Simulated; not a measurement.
# CH2, PBE: a self-consistent calculation at fixed positions

Program: an electronic-structure code (development build), plane waves with its own PAW datasets. The system is an isolated atom, molecule or cluster in a periodic box.

## Input

Lengths are in Å, energies in eV and positions fractional. Keys for the starting density, mixing and convergence are left out.

```yaml
crystal:
  lattice:
    - [9.684597, 0.0, 0.0]
    - [0.0, 9.785708, 0.0]
    - [0.0, 0.0, 9.79269]
  atoms:
    - { symbol: C, position: [0.471284164, 0.536949956, 0.547317327], spin: 2.0 }
    - { symbol: H, position: [0.456408137, 0.541248895, 0.435177233], spin: 0.0 }
    - { symbol: H, position: [0.543591863, 0.458751105, 0.564822767], spin: 0.0 }
kpoints:
  mp_grid: { grid: [1, 1, 1], shift: [0.0, 0.0, 0.0] }
magnetization:
  spin_polarized: true
scf:
  occupations: { method: gaussian, width: 0.1303 }
hamiltonian:
  pseudopotentials: { kind: paw }
  xc: pbe
basis:
  ecutwfc: 420
```

## Result

- Free energy: -278.3335 eV per cell, -92.7778 eV per atom (its zero depends on the PAW datasets)
- Energy extrapolated to zero smearing: -278.3335 eV per cell
- Valence electrons: 6
- k-points at the start of the run: 1
- Spin: collinear
- Total spin moment of the cell: about 2.0 μB

Electrons near each atom are the smooth valence density's integral over a sphere (radii in Å: C 1.06, H 0.66). The spheres may overlap, only waves up to 11 Å⁻¹ are summed, and the values aren't ionic charges. The spin moments are the program's own, from other spheres that don't overlap.

| Atom | Electrons | Spin moment, μB |
|---|---|---|
| C 1 | 3.78 | 0.33 |
| H 2 | 0.83 | 0.01 |
| H 3 | 0.91 | 0.01 |

Long-wave Fourier components of the smooth valence density, as its integral over the cell times exp(-iG·r), in electrons:

| h k l | d, Å | Re | Im |
|---|---|---|---|
| 0 0 1 | 9.793 | -5.38 | 1.16 |
| 0 1 0 | 9.786 | -5.51 | 0.91 |
| 1 0 0 | 9.685 | -5.54 | -0.71 |
| 0 1 1 | 6.922 | 4.88 | -1.89 |
| 0 1 -1 | 6.922 | 5.02 | 0.24 |
| 1 0 1 | 6.886 | 4.99 | -0.43 |
| 1 0 -1 | 6.886 | 4.96 | 1.71 |
| 1 1 0 | 6.883 | 5.34 | -0.19 |
| 1 -1 0 | 6.883 | 4.86 | 1.49 |
| 1 1 1 | 5.631 | -4.74 | 1.19 |
| 1 1 -1 | 5.631 | -4.86 | -0.84 |
| 1 -1 1 | 5.631 | -4.44 | -0.40 |
| 1 -1 -1 | 5.631 | -4.29 | -2.30 |
| 0 0 2 | 4.896 | 3.85 | -1.84 |

This state isn't known to be the ground state.
